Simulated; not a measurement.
# K4OBr2, PBE: a self-consistent calculation at fixed positions

Program: an electronic-structure code (development build), plane waves with its own PAW datasets. The cell is strained, with displaced atoms. It was generated, and needn't be a real material.

## Input

Lengths are in Å, energies in eV and positions fractional. Keys for the starting density, mixing and convergence are left out.

```yaml
crystal:
  lattice:
    - [0.022625, 5.383255, -0.002159]
    - [5.133556, 0.022625, 0.11631]
    - [2.391282, 2.706408, -8.477991]
  atoms:
    - { symbol: K, position: [0.502193, 0.990587, 0.996347] }
    - { symbol: K, position: [0.027773, 0.499936, 0.014802] }
    - { symbol: K, position: [0.137864, 0.143795, 0.697719] }
    - { symbol: K, position: [0.83942, 0.841052, 0.307609] }
    - { symbol: O, position: [0.98186, 0.013555, 0.000689] }
    - { symbol: Br, position: [0.382108, 0.399888, 0.297081] }
    - { symbol: Br, position: [0.637375, 0.639231, 0.677119] }
kpoints:
  mp_grid: { grid: [4, 4, 2], shift: [0.0, 0.5, 0.0] }
magnetization:
  spin_polarized: false
scf:
  occupations: { method: fermi_dirac }
  lower_state_search: "off"
hamiltonian:
  pseudopotentials: { kind: paw }
  xc: pbe
basis:
  ecutwfc: 420
```

## Result

- Free energy: -12292.5491 eV per cell, -1756.0784 eV per atom (its zero depends on the PAW datasets)
- Energy extrapolated to zero smearing: -12292.5488 eV per cell
- Valence electrons: 56
- k-points at the start of the run: 16
- Spin: not polarised

Electrons near each atom are the smooth valence density's integral over a sphere (radii in Å: K 1.40, O 0.95, Br 1.40). The spheres may overlap, only waves up to 11 Å⁻¹ are summed, and the values aren't ionic charges.

| Atom | Electrons |
|---|---|
| K 1 | 7.86 |
| K 2 | 7.89 |
| K 3 | 7.84 |
| K 4 | 7.85 |
| O 5 | 5.55 |
| Br 6 | 6.07 |
| Br 7 | 6.07 |

Long-wave Fourier components of the smooth valence density, as its integral over the cell times exp(-iG·r), in electrons:

| h k l | d, Å | Re | Im |
|---|---|---|---|
| 0 0 1 | 8.529 | 12.2 | -0.89 |
| 1 0 1 | 5.135 | 9.10 | -0.94 |
| 1 0 0 | 5.132 | 6.63 | 0.60 |
| 0 1 0 | 4.974 | 6.29 | 1.25 |
| 0 1 1 | 4.853 | 9.93 | 1.07 |
| 0 0 2 | 4.264 | 1.88 | -1.74 |
| 1 0 2 | 3.911 | 1.69 | -1.40 |
| 1 0 -1 | 3.907 | 1.54 | -1.80 |
| 0 1 -1 | 3.896 | 1.25 | -3.12 |
| 1 1 1 | 3.730 | 13.0 | 1.74 |
| 0 1 2 | 3.727 | 1.94 | 1.39 |
| 1 -1 0 | 3.698 | 13.3 | 3.29 |
| 1 1 0 | 3.458 | -9.59 | 0.43 |
| 1 -1 1 | 3.434 | -12.4 | 2.39 |

This state isn't known to be the ground state.
